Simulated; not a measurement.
# Ir2Sr3O5Cl2, PBE with spin-orbit coupling: a self-consistent calculation at fixed positions

Program: an electronic-structure code (development build), plane waves with its own PAW datasets. The cell is a known structure type with other elements put in, then strained and with its atoms displaced. It was generated, and needn't be a real material.

## Input

Lengths are in Å, energies in eV and positions fractional. Keys for the starting density, mixing and convergence are left out.

```yaml
crystal:
  lattice:
    - [0.020987, 3.937804, -0.010925]
    - [3.971397, 0.020987, 0.004452]
    - [1.982804, 2.012254, -11.737343]
  atoms:
    - { symbol: Ir, position: [0.439958, 0.405587, 0.152532] }
    - { symbol: Ir, position: [0.631321, 0.595805, 0.834561] }
    - { symbol: Sr, position: [0.991379, 0.007042, 0.001549] }
    - { symbol: O, position: [0.508523, 0.487199, 0.005462] }
    - { symbol: Cl, position: [0.307536, 0.269692, 0.412086] }
    - { symbol: Cl, position: [0.669239, 0.709439, 0.590394] }
    - { symbol: O, position: [0.114348, 0.613309, 0.818989] }
    - { symbol: O, position: [0.606526, 0.109315, 0.822027] }
    - { symbol: O, position: [0.908629, 0.42417, 0.187113] }
    - { symbol: O, position: [0.388979, 0.882467, 0.179165] }
    - { symbol: Sr, position: [0.160478, 0.152866, 0.694478] }
    - { symbol: Sr, position: [0.82707, 0.855995, 0.31862] }
kpoints:
  mp_grid: { grid: [5, 5, 2], shift: [0.0, 0.0, 0.5] }
magnetization:
  noncollinear: true
  spin_orbit: true
scf:
  occupations: { method: fermi_dirac }
hamiltonian:
  pseudopotentials: { kind: paw_fr }
  xc: pbe
basis:
  ecutwfc: 420
```

## Result

- Free energy: -39570.4273 eV per cell, -3297.5356 eV per atom (its zero depends on the PAW datasets)
- Energy extrapolated to zero smearing: -39570.3392 eV per cell
- Valence electrons: 108
- k-points at the start of the run: 25
- Spin: spinor wavefunctions, with every site's spin moment under 0.01 μB

Electrons near each atom are the smooth valence density's integral over a sphere (radii in Å: Ir 1.40, Sr 1.40, O 0.95, Cl 1.28). The spheres may overlap, only waves up to 11 Å⁻¹ are summed, and the values aren't ionic charges.

| Atom | Electrons |
|---|---|
| Ir 1 | 16.93 |
| Ir 2 | 16.57 |
| Sr 3 | 8.03 |
| O 4 | 5.93 |
| Cl 5 | 6.27 |
| Cl 6 | 6.27 |
| O 7 | 5.82 |
| O 8 | 5.78 |
| O 9 | 5.75 |
| O 10 | 5.74 |
| Sr 11 | 8.18 |
| Sr 12 | 8.12 |

Long-wave Fourier components of the smooth valence density, as its integral over the cell times exp(-iG·r), in electrons:

| h k l | d, Å | Re | Im |
|---|---|---|---|
| 0 0 1 | 11.734 | 24.3 | 0.71 |
| 0 0 2 | 5.867 | -19.2 | -0.34 |
| 0 1 0 | 3.917 | -14.2 | 0.32 |
| 0 1 1 | 3.914 | -17.7 | -0.66 |
| 0 0 3 | 3.911 | -20.3 | -4.34 |
| 1 0 1 | 3.887 | -15.1 | 3.74 |
| 1 0 0 | 3.880 | -16.2 | 4.32 |
| 0 1 -1 | 3.544 | -4.43 | -0.68 |
| 0 1 2 | 3.538 | -5.38 | 0.59 |
| 1 0 2 | 3.525 | -9.52 | 2.19 |
| 1 0 -1 | 3.509 | -2.46 | 0.20 |
| 0 1 -2 | 3.035 | 11.4 | -3.74 |
| 0 1 3 | 3.028 | 10.2 | -0.83 |
| 1 0 3 | 3.025 | 8.59 | 0.02 |

This state isn't known to be the ground state.
